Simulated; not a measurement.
# Br2O8Cu4As2, PBE: a self-consistent calculation at fixed positions

Program: an electronic-structure code (development build), plane waves with its own PAW datasets. The cell is a known structure type with other elements put in, then strained and with its atoms displaced. It was generated, and needn't be a real material.

## Input

Lengths are in Å, energies in eV and positions fractional. Keys for the starting density, mixing and convergence are left out.

```yaml
crystal:
  lattice:
    - [6.987887, -0.058692, 0.216522]
    - [-0.056234, 6.783698, 0.205993]
    - [0.057266, 0.154889, 5.137255]
  atoms:
    - { symbol: Br, position: [0.261389, 0.260583, 0.874416] }
    - { symbol: Br, position: [0.753566, 0.740398, 0.175956] }
    - { symbol: O, position: [0.216684, 0.544778, 0.323945] }
    - { symbol: O, position: [0.799743, 0.041368, 0.696685] }
    - { symbol: O, position: [0.802736, 0.444979, 0.676952] }
    - { symbol: O, position: [0.190299, 0.941206, 0.321931] }
    - { symbol: Cu, position: [0.014499, 0.01718, 0.003373] }
    - { symbol: Cu, position: [0.0027, 0.531215, 0.000931] }
    - { symbol: O, position: [0.437261, 0.749006, 0.686369] }
    - { symbol: O, position: [0.553255, 0.253885, 0.32319] }
    - { symbol: O, position: [0.076638, 0.746169, 0.747613] }
    - { symbol: O, position: [0.926247, 0.243075, 0.269464] }
    - { symbol: Cu, position: [0.279972, 0.231207, 0.363957] }
    - { symbol: Cu, position: [0.722524, 0.741031, 0.649555] }
    - { symbol: As, position: [0.240101, 0.732868, 0.527366] }
    - { symbol: As, position: [0.757818, 0.238426, 0.47244] }
kpoints:
  mp_grid: { grid: [3, 3, 4], shift: [0.5, 0.0, 0.5] }
magnetization:
  spin_polarized: false
scf:
  occupations: { method: fermi_dirac, width: 0.0663 }
  lower_state_search: "off"
hamiltonian:
  pseudopotentials: { kind: paw }
  xc: pbe
basis:
  ecutwfc: 420
```

## Result

- Free energy: -46307.6288 eV per cell, -2894.2268 eV per atom (its zero depends on the PAW datasets)
- Energy extrapolated to zero smearing: -46307.5006 eV per cell
- Valence electrons: 168
- k-points at the start of the run: 18
- Spin: not polarised

Electrons near each atom are the smooth valence density's integral over a sphere (radii in Å: Br 1.40, O 0.95, Cu 1.40, As 1.40). The spheres may overlap, only waves up to 11 Å⁻¹ are summed, and the values aren't ionic charges.

| Atom | Electrons |
|---|---|
| Br 1 | 6.11 |
| Br 2 | 6.12 |
| O 3 | 5.70 |
| O 4 | 5.67 |
| O 5 | 5.60 |
| O 6 | 5.70 |
| Cu 7 | 18.25 |
| Cu 8 | 18.37 |
| O 9 | 5.78 |
| O 10 | 5.77 |
| O 11 | 5.90 |
| O 12 | 5.93 |
| Cu 13 | 18.46 |
| Cu 14 | 18.40 |
| As 15 | 17.14 |
| As 16 | 16.96 |

Long-wave Fourier components of the smooth valence density, as its integral over the cell times exp(-iG·r), in electrons:

| h k l | d, Å | Re | Im |
|---|---|---|---|
| 1 0 0 | 6.984 | 36.7 | -2.32 |
| 0 1 0 | 6.774 | 0.03 | 1.84 |
| 0 0 1 | 5.126 | -20.2 | -0.08 |
| 1 -1 0 | 4.907 | 4.15 | -3.62 |
| 1 1 0 | 4.819 | -2.30 | 1.16 |
| 1 0 1 | 4.220 | 11.5 | -1.88 |
| 0 1 1 | 4.213 | -35.9 | -0.62 |
| 1 0 -1 | 4.050 | 58.7 | -1.08 |
| 0 1 -1 | 3.972 | 36.1 | 4.42 |
| 1 1 1 | 3.646 | -6.58 | -0.62 |
| 1 -1 -1 | 3.570 | 17.3 | -1.42 |
| 1 -1 1 | 3.520 | 4.14 | -3.15 |
| 2 0 0 | 3.492 | -29.2 | -1.56 |
| 1 1 -1 | 3.389 | -14.1 | 1.01 |

This state isn't known to be the ground state.
